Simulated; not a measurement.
# Cd2F2O2H2, PBE: a self-consistent calculation at fixed positions

Program: an electronic-structure code (development build), plane waves with its own PAW datasets. The cell is a known structure type with other elements put in, at an estimated volume, with no exact symmetry. It was generated, and needn't be a real material.

## Input

Lengths are in Å, energies in eV and positions fractional. Keys for the starting density, mixing and convergence are left out.

```yaml
crystal:
  lattice:
    - [1.67204374, 2.90564495, 0.06987284]
    - [-1.64344639, 2.88913516, 0.06006519]
    - [0.02752168, 0.21050637, 9.48075625]
  atoms:
    - { symbol: Cd, position: [0.359811, 0.317227, 0.995771] }
    - { symbol: Cd, position: [0.629543, 0.683128, 0.500752] }
    - { symbol: F, position: [0.336944, 0.340151, 0.337504] }
    - { symbol: F, position: [0.635162, 0.696014, 0.838759] }
    - { symbol: O, position: [0.0273, 0.985093, 0.096134] }
    - { symbol: O, position: [0.0145, 0.033768, 0.603784] }
    - { symbol: H, position: [0.991025, 0.057419, 0.995524] }
    - { symbol: H, position: [0.012907, 0.984001, 0.506301] }
kpoints:
  mp_grid: { grid: [6, 6, 2], shift: [0.0, 0.5, 0.5] }
magnetization:
  spin_polarized: false
scf:
  occupations: { method: fermi_dirac }
  lower_state_search: "off"
hamiltonian:
  pseudopotentials: { kind: paw }
  xc: pbe
basis:
  ecutwfc: 420
```

## Result

- Free energy: -19288.0578 eV per cell, -2411.0072 eV per atom (its zero depends on the PAW datasets)
- Energy extrapolated to zero smearing: -19288.0578 eV per cell
- Valence electrons: 68
- k-points at the start of the run: 36
- Spin: not polarised

Electrons near each atom are the smooth valence density's integral over a sphere (radii in Å: Cd 1.40, F 0.96, O 0.95, H 0.66). The spheres may overlap, only waves up to 11 Å⁻¹ are summed, and the values aren't ionic charges.

| Atom | Electrons |
|---|---|
| Cd 1 | 18.97 |
| Cd 2 | 18.99 |
| F 3 | 6.61 |
| F 4 | 6.63 |
| O 5 | 5.85 |
| O 6 | 5.88 |
| H 7 | 1.15 |
| H 8 | 1.22 |

Long-wave Fourier components of the smooth valence density, as its integral over the cell times exp(-iG·r), in electrons:

| h k l | d, Å | Re | Im |
|---|---|---|---|
| 0 0 1 | 9.473 | 0.21 | 0.85 |
| 0 0 2 | 4.737 | 32.1 | 1.89 |
| 0 0 3 | 3.158 | 0.62 | 1.35 |
| 1 1 0 | 2.895 | -6.31 | -2.02 |
| 1 0 0 | 2.889 | -14.0 | -2.29 |
| 0 1 0 | 2.865 | -5.73 | -0.10 |
| 1 1 1 | 2.804 | 7.60 | 18.7 |
| 1 0 1 | 2.785 | -6.82 | -15.6 |
| 0 1 1 | 2.756 | -6.28 | -16.5 |
| 1 0 -1 | 2.743 | 7.35 | -14.1 |
| 1 1 -1 | 2.735 | -8.78 | 19.0 |
| 0 1 -1 | 2.729 | 7.57 | -18.2 |
| 1 1 2 | 2.521 | -6.56 | -12.6 |
| 1 0 2 | 2.497 | -9.60 | -13.4 |

This state isn't known to be the ground state.
